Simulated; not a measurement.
# Bi4Ho2Co2, r2SCAN: a self-consistent calculation at fixed positions

Program: an electronic-structure code (development build), plane waves with its own PAW datasets. The cell is a known structure type with other elements put in, then strained and with its atoms displaced. It was generated, and needn't be a real material.

## Input

Lengths are in Å, energies in eV and positions fractional. Keys for the starting density, mixing and convergence are left out.

```yaml
crystal:
  lattice:
    - [4.487954, -0.048237, -0.007198]
    - [-0.048237, 4.5085, -0.018114]
    - [-0.015421, -0.038807, 9.941744]
  atoms:
    - { symbol: Bi, position: [0.229232, 0.245409, 0.819836] }
    - { symbol: Bi, position: [0.755236, 0.762225, 0.17194] }
    - { symbol: Ho, position: [0.787407, 0.706041, 0.747541] }
    - { symbol: Ho, position: [0.191872, 0.223401, 0.242865] }
    - { symbol: Bi, position: [0.748092, 0.282855, 0.494614] }
    - { symbol: Bi, position: [0.282304, 0.754835, 0.492929] }
    - { symbol: Co, position: [0.758864, 0.253358, 0.993547] }
    - { symbol: Co, position: [0.24193, 0.730563, 0.011174] }
kpoints:
  mp_grid: { grid: [4, 4, 2], shift: [0.0, 0.5, 0.0] }
magnetization:
  spin_polarized: false
scf:
  occupations: { method: fermi_dirac }
  lower_state_search: standard
hamiltonian:
  pseudopotentials: { kind: paw }
  xc: r2scan
basis:
  ecutwfc: 500
```

## Result

- Free energy: -82564.0113 eV per cell, -10320.5014 eV per atom (its zero depends on the PAW datasets)
- Energy extrapolated to zero smearing: -82563.5688 eV per cell
- Valence electrons: 136
- k-points at the start of the run: 16
- Spin: not polarised

Electrons near each atom are the smooth valence density's integral over a sphere (radii in Å: Bi 1.40, Ho 1.40, Co 1.39). The spheres may overlap, only waves up to 11 Å⁻¹ are summed, and the values aren't ionic charges.

| Atom | Electrons |
|---|---|
| Bi 1 | 12.95 |
| Bi 2 | 12.97 |
| Ho 3 | 18.89 |
| Ho 4 | 18.91 |
| Bi 5 | 12.95 |
| Bi 6 | 12.93 |
| Co 7 | 16.29 |
| Co 8 | 16.29 |

Long-wave Fourier components of the smooth valence density, as its integral over the cell times exp(-iG·r), in electrons:

| h k l | d, Å | Re | Im |
|---|---|---|---|
| 0 0 1 | 9.941 | 18.1 | -1.24 |
| 0 0 2 | 4.971 | 4.63 | -1.90 |
| 0 1 0 | 4.508 | -4.67 | -0.32 |
| 1 0 0 | 4.487 | 11.0 | 0.94 |
| 0 1 -1 | 4.118 | 11.6 | 6.57 |
| 1 0 -1 | 4.095 | 18.6 | 0.41 |
| 0 1 1 | 4.093 | -10.6 | -8.21 |
| 1 0 1 | 4.085 | -9.18 | -1.62 |
| 0 1 -2 | 3.352 | -18.4 | 1.36 |
| 1 0 -2 | 3.336 | -20.4 | 0.47 |
| 0 1 2 | 3.326 | 13.5 | 0.69 |
| 1 0 2 | 3.325 | 0.52 | 0.24 |
| 0 0 3 | 3.314 | -9.64 | -4.67 |
| 1 -1 0 | 3.215 | 0.30 | -1.92 |

This state isn't known to be the ground state.
